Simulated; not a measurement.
# Sn3Pr, PBE: a self-consistent calculation at fixed positions

Program: an electronic-structure code (development build), plane waves with its own PAW datasets. The cell is strained, with displaced atoms. It was generated, and needn't be a real material.

## Input

Lengths are in Å, energies in eV and positions fractional. Keys for the starting density, mixing and convergence are left out.

```yaml
crystal:
  lattice:
    - [4.782569, -0.069247, 0.082969]
    - [-0.069247, 4.678836, 0.008189]
    - [0.082969, 0.008189, 4.880564]
  atoms:
    - { symbol: Sn, position: [0.006092, 0.494864, 0.451226] }
    - { symbol: Sn, position: [0.506345, 0.955121, 0.482808] }
    - { symbol: Sn, position: [0.469587, 0.507423, 0.050987] }
    - { symbol: Pr, position: [0.030714, 0.045683, 0.029503] }
kpoints:
  mp_grid: { grid: [4, 4, 4], shift: [0.0, 0.0, 0.5] }
magnetization:
  spin_polarized: true
scf:
  occupations: { method: methfessel_paxton, width: 0.0117 }
hamiltonian:
  pseudopotentials: { kind: paw }
  xc: pbe
basis:
  ecutwfc: 420
```

## Result

- Free energy: -25008.5333 eV per cell, -6252.1333 eV per atom (its zero depends on the PAW datasets)
- Energy extrapolated to zero smearing: -25008.5333 eV per cell
- Valence electrons: 55
- k-points at the start of the run: 32
- Spin: collinear
- Total spin moment of the cell: about 2.4 μB

Electrons near each atom are the smooth valence density's integral over a sphere (radii in Å: Sn 1.40, Pr 1.40). The spheres may overlap, only waves up to 11 Å⁻¹ are summed, and the values aren't ionic charges. The spin moments are the program's own, from other spheres that don't overlap.

| Atom | Electrons | Spin moment, μB |
|---|---|---|
| Sn 1 | 12.28 | 0.01 |
| Sn 2 | 12.22 | 0.01 |
| Sn 3 | 12.30 | 0.00 |
| Pr 4 | 10.54 | 2.16 |

Long-wave Fourier components of the smooth valence density, as its integral over the cell times exp(-iG·r), in electrons:

| h k l | d, Å | Re | Im |
|---|---|---|---|
| 0 0 1 | 4.878 | -2.09 | -9.73 |
| 1 0 0 | 4.779 | -1.94 | -3.82 |
| 0 1 0 | 4.677 | -2.79 | 0.63 |
| 1 0 1 | 3.474 | -2.55 | -3.21 |
| 1 -1 0 | 3.393 | -2.23 | 6.21 |
| 0 1 1 | 3.383 | -2.47 | -0.26 |
| 0 1 -1 | 3.369 | -2.35 | -7.01 |
| 1 0 -1 | 3.357 | -0.92 | -2.69 |
| 1 1 0 | 3.295 | -3.08 | -3.74 |
| 1 -1 1 | 2.814 | 27.7 | -0.96 |
| 1 1 1 | 2.765 | 25.6 | 0.43 |
| 1 -1 -1 | 2.758 | 24.9 | -0.53 |
| 1 1 -1 | 2.697 | 25.4 | 0.63 |
| 0 0 2 | 2.439 | 20.9 | -0.24 |

This state isn't known to be the ground state. An open f shell has many self-consistent states, and a run often ends in a higher one.
